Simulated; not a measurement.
# Sb8Te12, r2SCAN: a self-consistent calculation at fixed positions

Program: an electronic-structure code (development build), plane waves with its own PAW datasets. The cell is strained, with displaced atoms. It was generated, and needn't be a real material.

## Input

Lengths are in Å, energies in eV and positions fractional. Keys for the starting density, mixing and convergence are left out.

```yaml
crystal:
  lattice:
    - [4.200686, 7.1424, 0.011515]
    - [-4.323948, 7.213566, 0.014955]
    - [2.116791, 1.196734, 9.651897]
  atoms:
    - { symbol: Sb, position: [0.085314, 0.237685, 0.199203] }
    - { symbol: Sb, position: [0.139165, 0.722156, 0.158463] }
    - { symbol: Sb, position: [0.554336, 0.238432, 0.20987] }
    - { symbol: Sb, position: [0.609061, 0.67007, 0.227569] }
    - { symbol: Sb, position: [0.408828, 0.32269, 0.795733] }
    - { symbol: Sb, position: [0.477999, 0.722846, 0.807887] }
    - { symbol: Sb, position: [0.885159, 0.309322, 0.831101] }
    - { symbol: Sb, position: [0.884792, 0.826369, 0.816487] }
    - { symbol: Te, position: [0.171377, 0.411258, 0.388877] }
    - { symbol: Te, position: [0.158861, 0.913127, 0.386459] }
    - { symbol: Te, position: [0.731584, 0.383003, 0.353753] }
    - { symbol: Te, position: [0.712412, 0.875292, 0.370001] }
    - { symbol: Te, position: [0.30517, 0.120667, 0.631328] }
    - { symbol: Te, position: [0.323289, 0.624384, 0.598268] }
    - { symbol: Te, position: [0.793893, 0.140778, 0.667891] }
    - { symbol: Te, position: [0.807356, 0.585794, 0.646381] }
    - { symbol: Te, position: [0.919837, 0.049502, 0.025242] }
    - { symbol: Te, position: [0.959466, 0.462807, 0.989812] }
    - { symbol: Te, position: [0.473983, 0.97392, 0.978743] }
    - { symbol: Te, position: [0.522661, 0.472951, 0.995063] }
kpoints:
  mp_grid: { grid: [3, 3, 2], shift: [0.5, 0.5, 0.0] }
magnetization:
  spin_polarized: false
scf:
  occupations: { method: fermi_dirac }
  lower_state_search: "off"
hamiltonian:
  pseudopotentials: { kind: paw }
  xc: r2scan
basis:
  ecutwfc: 500
```

## Result

- Free energy: -135923.9400 eV per cell, -6796.1970 eV per atom (its zero depends on the PAW datasets)
- Energy extrapolated to zero smearing: -135923.8672 eV per cell
- Valence electrons: 312
- k-points at the start of the run: 10
- Spin: not polarised

Electrons near each atom are the smooth valence density's integral over a sphere (radii in Å: Sb 1.40, Te 1.40). The spheres may overlap, only waves up to 11 Å⁻¹ are summed, and the values aren't ionic charges.

| Atom | Electrons |
|---|---|
| Sb 1 | 13.12 |
| Sb 2 | 12.97 |
| Sb 3 | 13.04 |
| Sb 4 | 13.11 |
| Sb 5 | 13.03 |
| Sb 6 | 13.26 |
| Sb 7 | 13.49 |
| Sb 8 | 12.94 |
| Te 9 | 14.09 |
| Te 10 | 14.03 |
| Te 11 | 14.28 |
| Te 12 | 14.04 |
| Te 13 | 14.03 |
| Te 14 | 14.03 |
| Te 15 | 14.24 |
| Te 16 | 14.24 |
| Te 17 | 14.21 |
| Te 18 | 14.38 |
| Te 19 | 14.14 |
| Te 20 | 14.33 |

Long-wave Fourier components of the smooth valence density, as the integral over the cell of the density times exp(-iG·r), in electrons:

| h k l | d, Å | Re | Im |
|---|---|---|---|
| 0 0 1 | 9.650 | 17.5 | 2.52 |
| 0 1 0 | 7.327 | -17.2 | -12.1 |
| 1 1 0 | 7.119 | 11.3 | -15.3 |
| 1 0 0 | 7.054 | -1.95 | 18.8 |
| 1 0 1 | 6.503 | -9.38 | 5.24 |
| 0 1 -1 | 6.219 | -1.27 | -6.74 |
| 1 1 1 | 6.111 | 5.82 | -6.15 |
| 0 1 1 | 5.516 | -0.10 | -8.19 |
| 1 1 -1 | 5.411 | 7.23 | -0.81 |
| 1 0 -1 | 5.128 | 6.04 | 22.9 |
| 0 0 2 | 4.825 | -25.9 | 10.2 |
| 1 0 2 | 4.533 | -7.20 | -14.6 |
| 0 1 -2 | 4.281 | 8.12 | 6.33 |
| 1 1 2 | 4.252 | 3.99 | -11.5 |

This state isn't known to be the ground state.
